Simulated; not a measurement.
# FeSnAg2S4, PBE with spin-orbit coupling: a self-consistent calculation at fixed positions

Program: an electronic-structure code (development build), plane waves with its own PAW datasets. The cell is strained, with displaced atoms. It was generated, and needn't be a real material.

## Input

Lengths are in Å, energies in eV and positions fractional. Keys for the starting density, mixing and convergence are left out.

```yaml
crystal:
  lattice:
    - [0.007836, 5.753601, -0.034339]
    - [5.753161, 0.007836, 0.013414]
    - [2.867692, 2.913502, -5.595966]
  atoms:
    - { symbol: Fe, position: [0.978108, 0.002449, 0.044029], spin: 4, spin_axis: [0.4138, 0.42041, -0.80748] }
    - { symbol: Sn, position: [0.508835, 0.47638, 0.998106] }
    - { symbol: Ag, position: [0.274884, 0.730295, 0.502859] }
    - { symbol: Ag, position: [0.734743, 0.252935, 0.492364] }
    - { symbol: S, position: [0.346985, 0.396372, 0.774506] }
    - { symbol: S, position: [0.608528, 0.120706, 0.267646] }
    - { symbol: S, position: [0.874457, 0.880228, 0.717632] }
    - { symbol: S, position: [0.081348, 0.616454, 0.281666] }
kpoints:
  mp_grid: { grid: [4, 4, 3], shift: [0.0, 0.0, 0.0] }
magnetization:
  noncollinear: true
  spin_orbit: true
scf:
  occupations: { method: fermi_dirac }
hamiltonian:
  pseudopotentials: { kind: paw_fr }
  xc: pbe
basis:
  ecutwfc: 420
```

## Result

- Free energy: -29301.5564 eV per cell, -3662.6946 eV per atom (its zero depends on the PAW datasets)
- Energy extrapolated to zero smearing: -29301.5153 eV per cell
- Valence electrons: 92
- k-points at the start of the run: 48
- Spin: spinor wavefunctions
- Total spin moment of the cell: about (4.0, 0.1, 0.4) μB

Electrons near each atom are the smooth valence density's integral over a sphere (radii in Å: Fe 1.40, Sn 1.40, Ag 1.40, S 1.32). The spheres may overlap, only waves up to 11 Å⁻¹ are summed, and the values aren't ionic charges. The spin moments are the program's own, under a smooth weight round each atom that overlaps its neighbours', so an atom can show some of a neighbour's spin and they needn't add up to the total.

| Atom | Electrons | Spin moment (x, y, z), μB |
|---|---|---|
| Fe 1 | 15.09 | 3.14, 0.11, 0.31 |
| Sn 2 | 12.30 | 0.01, 0.00, 0.00 |
| Ag 3 | 18.28 | 0.05, 0.00, 0.01 |
| Ag 4 | 18.24 | 0.05, 0.00, 0.01 |
| S 5 | 5.54 | 0.07, 0.00, 0.01 |
| S 6 | 5.54 | 0.09, 0.00, 0.01 |
| S 7 | 5.29 | 0.06, 0.00, 0.01 |
| S 8 | 5.36 | 0.09, 0.00, 0.01 |

Long-wave Fourier components of the smooth valence density, as its integral over the cell times exp(-iG·r), in electrons:

| h k l | d, Å | Re | Im |
|---|---|---|---|
| 0 0 1 | 5.585 | -9.83 | -4.25 |
| 1 0 1 | 5.140 | 7.54 | -2.49 |
| 0 1 0 | 5.124 | 0.21 | -1.63 |
| 0 1 1 | 5.105 | 2.21 | -7.23 |
| 1 0 0 | 5.090 | -0.33 | 2.79 |
| 1 1 1 | 4.074 | -7.16 | -1.76 |
| 1 -1 0 | 4.062 | -6.85 | 2.58 |
| 1 -1 1 | 3.304 | 45.3 | 7.23 |
| 1 1 2 | 3.299 | 45.8 | -14.4 |
| 1 1 0 | 3.283 | 45.7 | 14.8 |
| 1 -1 -1 | 3.267 | 48.0 | -10.8 |
| 1 0 2 | 3.143 | -1.48 | -5.36 |
| 0 1 -1 | 3.132 | 5.36 | 1.31 |
| 0 1 2 | 3.119 | 2.51 | -9.54 |

This state isn't known to be the ground state.
